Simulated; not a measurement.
# F12Ge4, revPBE: a self-consistent calculation at fixed positions

Program: an electronic-structure code (development build), plane waves with its own PAW datasets. The cell is a known structure type with other elements put in, then strained and with its atoms displaced. It was generated, and needn't be a real material.

## Input

Lengths are in Å, energies in eV and positions fractional. Keys for the starting density, mixing and convergence are left out.

```yaml
crystal:
  lattice:
    - [5.988939, 0.011789, -0.005586]
    - [0.012864, 6.461166, -0.010841]
    - [-0.003981, -0.00708, 4.244506]
  atoms:
    - { symbol: F, position: [0.020494, 0.256293, 0.906366] }
    - { symbol: F, position: [0.466691, 0.777126, 0.397097] }
    - { symbol: F, position: [0.497025, 0.265379, 0.607848] }
    - { symbol: F, position: [0.980141, 0.754019, 0.126983] }
    - { symbol: F, position: [0.17856, 0.049333, 0.356641] }
    - { symbol: F, position: [0.351054, 0.95642, 0.853645] }
    - { symbol: F, position: [0.652642, 0.446126, 0.113034] }
    - { symbol: F, position: [0.834361, 0.56272, 0.659126] }
    - { symbol: F, position: [0.830999, 0.954986, 0.626021] }
    - { symbol: F, position: [0.645446, 0.070304, 0.107889] }
    - { symbol: F, position: [0.33526, 0.551232, 0.86533] }
    - { symbol: F, position: [0.173139, 0.437437, 0.404766] }
    - { symbol: Ge, position: [0.355514, 0.233112, 0.049752] }
    - { symbol: Ge, position: [0.144352, 0.758709, 0.564351] }
    - { symbol: Ge, position: [0.84837, 0.236233, 0.445384] }
    - { symbol: Ge, position: [0.620969, 0.774646, 0.927524] }
kpoints:
  mp_grid: { grid: [3, 3, 4], shift: [0.0, 0.0, 0.0] }
magnetization:
  spin_polarized: false
scf:
  occupations: { method: fermi_dirac, width: 0.0892 }
  lower_state_search: "off"
hamiltonian:
  pseudopotentials: { kind: paw }
  xc: revpbe
basis:
  ecutwfc: 420
```

## Result

- Free energy: -26907.1750 eV per cell, -1681.6984 eV per atom (its zero depends on the PAW datasets)
- Energy extrapolated to zero smearing: -26907.1052 eV per cell
- Valence electrons: 140
- k-points at the start of the run: 19
- Spin: not polarised

Electrons near each atom are the smooth valence density's integral over a sphere (radii in Å: F 0.96, Ge 1.40). The spheres may overlap, only waves up to 11 Å⁻¹ are summed, and the values aren't ionic charges.

| Atom | Electrons |
|---|---|
| F 1 | 6.68 |
| F 2 | 6.70 |
| F 3 | 6.70 |
| F 4 | 6.67 |
| F 5 | 6.72 |
| F 6 | 6.78 |
| F 7 | 6.66 |
| F 8 | 6.66 |
| F 9 | 6.73 |
| F 10 | 6.76 |
| F 11 | 6.68 |
| F 12 | 6.67 |
| Ge 13 | 12.85 |
| Ge 14 | 12.70 |
| Ge 15 | 12.61 |
| Ge 16 | 12.70 |

Long-wave Fourier components of the smooth valence density, as its integral over the cell times exp(-iG·r), in electrons:

| h k l | d, Å | Re | Im |
|---|---|---|---|
| 0 1 0 | 6.461 | 5.41 | -1.41 |
| 1 0 0 | 5.989 | -4.24 | -3.01 |
| 1 1 0 | 4.401 | -1.70 | 0.66 |
| 1 -1 0 | 4.384 | -2.77 | -0.07 |
| 0 0 1 | 4.245 | 0.22 | 4.09 |
| 0 1 -1 | 3.553 | 11.9 | 0.39 |
| 0 1 1 | 3.542 | -11.3 | -3.94 |
| 1 0 -1 | 3.466 | -21.7 | 3.05 |
| 1 0 1 | 3.460 | -23.2 | -0.13 |
| 0 2 0 | 3.231 | -25.7 | 2.47 |
| 1 1 -1 | 3.061 | -22.3 | 0.24 |
| 1 -1 1 | 3.051 | 15.3 | -0.50 |
| 1 1 1 | 3.050 | -22.6 | -4.10 |
| 1 -1 -1 | 3.048 | 20.9 | -0.96 |

This state isn't known to be the ground state.
